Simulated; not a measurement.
# Be2Cu2, r2SCAN: a self-consistent calculation at fixed positions

Program: an electronic-structure code (development build), plane waves with its own PAW datasets. The cell is strained, with displaced atoms. It was generated, and needn't be a real material.

## Input

Lengths are in Å, energies in eV and positions fractional. Keys for the starting density, mixing and convergence are left out.

```yaml
crystal:
  lattice:
    - [2.674632, 0.066678, -2.647225]
    - [0.015775, 2.651543, -0.050904]
    - [2.728049, -0.035129, 2.700641]
  atoms:
    - { symbol: Be, position: [0.064735, 0.067796, 0.00171] }
    - { symbol: Be, position: [0.469632, 0.067907, 0.523071] }
    - { symbol: Cu, position: [0.032979, 0.463056, 0.512766] }
    - { symbol: Cu, position: [0.420784, 0.489044, 0.032033] }
kpoints:
  mp_grid: { grid: [5, 7, 5], shift: [0.5, 0.5, 0.0] }
magnetization:
  spin_polarized: false
scf:
  occupations: { method: fermi_dirac }
  lower_state_search: "off"
hamiltonian:
  pseudopotentials: { kind: paw }
  xc: r2scan
basis:
  ecutwfc: 500
```

## Result

- Free energy: -13447.6406 eV per cell, -3361.9102 eV per atom (its zero depends on the PAW datasets)
- Energy extrapolated to zero smearing: -13447.6196 eV per cell
- Valence electrons: 42
- k-points at the start of the run: 88
- Spin: not polarised

Electrons near each atom are the smooth valence density's integral over a sphere (radii in Å: Be 1.31, Cu 1.40). The spheres may overlap, only waves up to 11 Å⁻¹ are summed, and the values aren't ionic charges.

| Atom | Electrons |
|---|---|
| Be 1 | 3.13 |
| Be 2 | 2.55 |
| Cu 3 | 19.19 |
| Cu 4 | 19.33 |

Long-wave Fourier components of the smooth valence density, as the integral over the cell of the density times exp(-iG·r), in electrons:

| h k l | d, Å | Re | Im |
|---|---|---|---|
| 0 0 1 | 3.838 | -0.26 | -1.78 |
| 1 0 0 | 3.761 | 1.55 | -11.5 |
| 1 0 1 | 2.701 | -25.7 | -0.31 |
| 1 0 -1 | 2.672 | -23.4 | -7.17 |
| 0 1 0 | 2.650 | -26.2 | -4.54 |
| 1 1 0 | 2.204 | -2.04 | 6.17 |
| 0 1 -1 | 2.200 | -0.15 | 0.49 |
| 0 1 1 | 2.162 | -0.02 | 3.44 |
| 1 -1 0 | 2.131 | 0.13 | 9.95 |
| 0 0 2 | 1.919 | 20.9 | -6.03 |
| 1 1 -1 | 1.919 | 18.7 | 8.73 |
| 1 1 1 | 1.903 | 20.9 | 3.28 |
| 2 0 0 | 1.881 | 15.5 | 4.68 |
| 1 -1 1 | 1.880 | 19.7 | -2.91 |

This state isn't known to be the ground state.
